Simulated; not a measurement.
# DyRu2Si2, r2SCAN: a self-consistent calculation at fixed positions

Program: an electronic-structure code (development build), plane waves with its own PAW datasets. The cell matches entry 1527149 of the Crystallography Open Database, at 1.006 times its volume per atom.

## Input

Lengths are in Å, energies in eV and positions fractional. Keys for the starting density, mixing and convergence are left out.

```yaml
crystal:
  lattice:
    - [-2.06993363, 2.06993363, 4.71008864]
    - [2.06993363, -2.06993363, 4.71008864]
    - [2.06993363, 2.06993363, -4.71008864]
  atoms:
    - { symbol: Dy, position: [0.0, 0.0, 0.0], spin: 5.0 }
    - { symbol: Ru, position: [0.75, 0.25, 0.5], spin: 2.0 }
    - { symbol: Ru, position: [0.25, 0.75, 0.5], spin: 2.0 }
    - { symbol: Si, position: [0.354, 0.354, 0.0] }
    - { symbol: Si, position: [0.646, 0.646, 0.0] }
kpoints:
  mp_grid: { grid: [5, 5, 6], shift: [0.5, 0.5, 0.0] }
magnetization:
  spin_polarized: true
scf:
  occupations: { method: fermi_dirac }
hamiltonian:
  pseudopotentials: { kind: paw }
  xc: r2scan
basis:
  ecutwfc: 500
```

## Result

- Free energy: -23682.1990 eV per cell, -4736.4398 eV per atom (its zero depends on the PAW datasets)
- Energy extrapolated to zero smearing: -23682.1509 eV per cell
- Valence electrons: 60
- k-points at the start of the run: 76 (the crystal's symmetry wasn't imposed)
- Spin: collinear
- Total spin moment of the cell: about 4.8 μB

Electrons near each atom are the smooth valence density's integral over a sphere (radii in Å: Dy 1.40, Ru 1.40, Si 1.40). The spheres may overlap, only waves up to 11 Å⁻¹ are summed, and the values aren't ionic charges. The spin moments are the program's own, from other spheres that don't overlap.

| Atom | Electrons | Spin moment, μB |
|---|---|---|
| Dy 1 | 17.75 | 4.82 |
| Ru 2 | 15.75 | 0.00 |
| Ru 3 | 15.75 | 0.00 |
| Si 4 | 4.25 | -0.01 |
| Si 5 | 4.25 | -0.01 |

Long-wave Fourier components of the smooth valence density, as its integral over the cell times exp(-iG·r), in electrons:

| h k l | d, Å | Re | Im |
|---|---|---|---|
| 1 1 -1 | 4.710 | -11.2 | 0.00 |
| 0 1 0 | 3.790 | 12.3 | 0.00 |
| 0 1 -1 | 3.790 | 12.3 | 0.00 |
| 1 0 0 | 3.790 | 12.3 | 0.00 |
| 1 0 -1 | 3.790 | 12.3 | 0.00 |
| 0 0 1 | 2.927 | -4.67 | 0.00 |
| 1 -1 0 | 2.927 | -4.67 | 0.00 |
| 1 2 -2 | 2.502 | 11.9 | 0.00 |
| 1 2 -1 | 2.502 | 11.9 | 0.00 |
| 2 1 -2 | 2.502 | 11.9 | 0.00 |
| 2 1 -1 | 2.502 | 11.9 | 0.00 |
| 0 2 -1 | 2.486 | 26.3 | 0.00 |
| 1 1 0 | 2.486 | 26.3 | 0.00 |
| 1 1 -2 | 2.486 | 26.3 | 0.00 |

This state isn't known to be the ground state. An open f shell has many self-consistent states, and a run often ends in a higher one.
